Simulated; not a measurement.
# OI2Rb4, PBE: a self-consistent calculation at fixed positions

Program: an electronic-structure code (development build), plane waves with its own PAW datasets. The cell is a known structure type with other elements put in, at an estimated volume. It was generated, and needn't be a real material.

## Input

Lengths are in Å, energies in eV and positions fractional. Keys for the starting density, mixing and convergence are left out.

```yaml
crystal:
  lattice:
    - [0.0, 5.50763, 0.0]
    - [5.50763, 0.0, 0.0]
    - [2.753815, 2.753815, -9.080706]
  atoms:
    - { symbol: O, position: [0.0, 0.0, 0.0] }
    - { symbol: I, position: [0.3481, 0.3481, 0.3038] }
    - { symbol: I, position: [0.6519, 0.6519, 0.6962] }
    - { symbol: Rb, position: [0.1519, 0.1519, 0.6962] }
    - { symbol: Rb, position: [0.8481, 0.8481, 0.3038] }
    - { symbol: Rb, position: [0.5, 0.0, 0.0] }
    - { symbol: Rb, position: [0.0, 0.5, 0.0] }
kpoints:
  mp_grid: { grid: [4, 4, 2], shift: [0.5, 0.5, 0.5] }
magnetization:
  spin_polarized: false
scf:
  occupations: { method: fermi_dirac }
  lower_state_search: "off"
hamiltonian:
  pseudopotentials: { kind: paw }
  xc: pbe
basis:
  ecutwfc: 420
```

## Result

- Free energy: -28669.1826 eV per cell, -4095.5975 eV per atom (its zero depends on the PAW datasets)
- Energy extrapolated to zero smearing: -28669.1823 eV per cell
- Valence electrons: 76
- k-points at the start of the run: 10
- Spin: not polarised

Electrons near each atom are the smooth valence density's integral over a sphere (radii in Å: O 0.95, I 1.40, Rb 1.40). The spheres may overlap, only waves up to 11 Å⁻¹ are summed, and the values aren't ionic charges.

| Atom | Electrons |
|---|---|
| O 1 | 5.53 |
| I 2 | 15.13 |
| I 3 | 15.13 |
| Rb 4 | 7.47 |
| Rb 5 | 7.47 |
| Rb 6 | 7.50 |
| Rb 7 | 7.50 |

Long-wave Fourier components of the smooth valence density, as its integral over the cell times exp(-iG·r), in electrons:

| h k l | d, Å | Re | Im |
|---|---|---|---|
| 0 0 1 | 9.081 | 6.30 | 0.00 |
| 0 1 0 | 5.271 | -2.75 | 0.00 |
| 0 1 1 | 5.271 | -2.75 | 0.00 |
| 1 0 0 | 5.271 | -2.75 | 0.00 |
| 1 0 1 | 5.271 | -2.75 | 0.00 |
| 0 0 2 | 4.540 | -12.3 | 0.00 |
| 0 1 2 | 4.074 | 19.0 | 0.00 |
| 0 1 -1 | 4.074 | 19.0 | 0.00 |
| 1 0 2 | 4.074 | 19.0 | 0.00 |
| 1 0 -1 | 4.074 | 19.0 | 0.00 |
| 1 1 1 | 3.894 | 30.1 | 0.00 |
| 1 -1 0 | 3.894 | 30.1 | 0.00 |
| 1 1 0 | 3.579 | -16.1 | 0.00 |
| 1 1 2 | 3.579 | -16.1 | 0.00 |

This state isn't known to be the ground state.
